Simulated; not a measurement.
# TiAs, a composed functional: a self-consistent calculation at fixed positions

Program: an electronic-structure code (development build), plane waves with its own PAW datasets. The cell is a known structure type with other elements put in, at an estimated volume. It was generated, and needn't be a real material.

## Input

Lengths are in Å, energies in eV and positions fractional. Keys for the starting density, mixing and convergence are left out.

```yaml
crystal:
  lattice:
    - [0.0, 2.477141, 2.477141]
    - [2.477141, 0.0, 2.477141]
    - [2.477141, 2.477141, 0.0]
  atoms:
    - { symbol: Ti, position: [0.0, 0.0, 0.0] }
    - { symbol: As, position: [0.5, 0.5, 0.5] }
kpoints:
  mp_grid: { grid: [6, 6, 6], shift: [0.0, 0.0, 0.0] }
magnetization:
  spin_polarized: false
scf:
  occupations: { method: fermi_dirac }
  lower_state_search: "off"
hamiltonian:
  pseudopotentials: { kind: paw }
  xc: { exchange: rpbe, correlation: none }
basis:
  ecutwfc: 420
```

## Result

- Free energy: -7296.2912 eV per cell, -3648.1456 eV per atom (its zero depends on the PAW datasets)
- Energy extrapolated to zero smearing: -7296.2714 eV per cell
- Valence electrons: 27
- k-points at the start of the run: 16
- Spin: not polarised

Electrons near each atom are the smooth valence density's integral over a sphere (radii in Å: Ti 1.40, As 1.40). The spheres may overlap, only waves up to 11 Å⁻¹ are summed, and the values aren't ionic charges.

| Atom | Electrons |
|---|---|
| Ti 1 | 11.28 |
| As 2 | 14.71 |

Long-wave Fourier components of the smooth valence density, as the integral over the cell of the density times exp(-iG·r), in electrons:

| h k l | d, Å | Re | Im |
|---|---|---|---|
| 0 0 1 | 2.860 | -2.76 | 0.00 |
| 0 1 0 | 2.860 | -2.76 | 0.00 |
| 1 0 0 | 2.860 | -2.76 | 0.00 |
| 1 1 1 | 2.860 | -2.76 | 0.00 |
| 0 1 1 | 2.477 | 14.9 | 0.00 |
| 1 0 1 | 2.477 | 14.9 | 0.00 |
| 1 1 0 | 2.477 | 14.9 | 0.00 |
| 1 2 1 | 1.752 | 10.1 | 0.00 |
| 2 1 1 | 1.752 | 10.1 | 0.00 |
| 0 1 -1 | 1.752 | 10.1 | 0.00 |
| 1 0 -1 | 1.752 | 10.1 | 0.00 |
| 1 1 2 | 1.752 | 10.1 | 0.00 |
| 1 -1 0 | 1.752 | 10.1 | 0.00 |
| 0 1 2 | 1.494 | -2.00 | 0.00 |

This state isn't known to be the ground state.
